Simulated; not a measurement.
# F6KAgCs2, a composed functional: a self-consistent calculation at fixed positions

Program: an electronic-structure code (development build), plane waves with its own PAW datasets. The cell is strained, with displaced atoms. It was generated, and needn't be a real material.

## Input

Lengths are in Å, energies in eV and positions fractional. Keys for the starting density, mixing and convergence are left out.

```yaml
crystal:
  lattice:
    - [0.046524, 4.670666, 4.665492]
    - [4.713415, -0.01025, 4.722266]
    - [4.723934, 4.737959, -0.020769]
  atoms:
    - { symbol: F, position: [0.775939, 0.229599, 0.219899] }
    - { symbol: F, position: [0.230085, 0.763681, 0.238089] }
    - { symbol: F, position: [0.242913, 0.777439, 0.756417] }
    - { symbol: F, position: [0.773066, 0.23031, 0.775701] }
    - { symbol: F, position: [0.227166, 0.243582, 0.762907] }
    - { symbol: F, position: [0.76449, 0.769714, 0.226695] }
    - { symbol: K, position: [0.493551, 0.498955, 0.505496] }
    - { symbol: Ag, position: [0.994671, 0.999578, 0.008281] }
    - { symbol: Cs, position: [0.2527, 0.234107, 0.251367] }
    - { symbol: Cs, position: [0.750543, 0.749471, 0.747118] }
kpoints:
  mp_grid: { grid: [4, 4, 4], shift: [0.5, 0.5, 0.5] }
magnetization:
  spin_polarized: false
scf:
  occupations: { method: fermi_dirac }
  lower_state_search: "off"
hamiltonian:
  pseudopotentials: { kind: paw }
  xc: { exchange: r2scan, correlation: pbe }
basis:
  ecutwfc: 500
```

## Result

- Free energy: -25380.8831 eV per cell, -2538.0883 eV per atom (its zero depends on the PAW datasets)
- Energy extrapolated to zero smearing: -25380.7523 eV per cell
- Valence electrons: 88
- k-points at the start of the run: 32
- Spin: not polarised

Electrons near each atom are the smooth valence density's integral over a sphere (radii in Å: F 0.96, K 1.40, Ag 1.40, Cs 1.40). The spheres may overlap, only waves up to 11 Å⁻¹ are summed, and the values aren't ionic charges.

| Atom | Electrons |
|---|---|
| F 1 | 6.68 |
| F 2 | 6.67 |
| F 3 | 6.67 |
| F 4 | 6.67 |
| F 5 | 6.68 |
| F 6 | 6.68 |
| K 7 | 7.91 |
| Ag 8 | 17.83 |
| Cs 9 | 6.69 |
| Cs 10 | 6.69 |

Long-wave Fourier components of the smooth valence density, as the integral over the cell of the density times exp(-iG·r), in electrons:

| h k l | d, Å | Re | Im |
|---|---|---|---|
| 0 0 1 | 5.468 | 13.5 | -0.47 |
| 0 1 0 | 5.452 | 14.1 | -0.02 |
| 1 1 1 | 5.436 | 13.9 | -0.42 |
| 1 0 0 | 5.365 | 13.6 | 0.15 |
| 1 0 1 | 4.709 | 24.7 | 1.45 |
| 1 1 0 | 4.704 | 24.4 | -0.32 |
| 0 1 1 | 4.695 | 24.8 | -2.66 |
| 0 1 -1 | 3.356 | 15.0 | 0.32 |
| 1 1 2 | 3.345 | 15.3 | 0.05 |
| 1 2 1 | 3.336 | 15.1 | 1.06 |
| 1 0 -1 | 3.310 | 14.9 | 3.41 |
| 1 -1 0 | 3.305 | 14.9 | 1.68 |
| 2 1 1 | 3.301 | 14.9 | 0.01 |
| 1 0 2 | 2.859 | 5.94 | -0.09 |

This state isn't known to be the ground state.
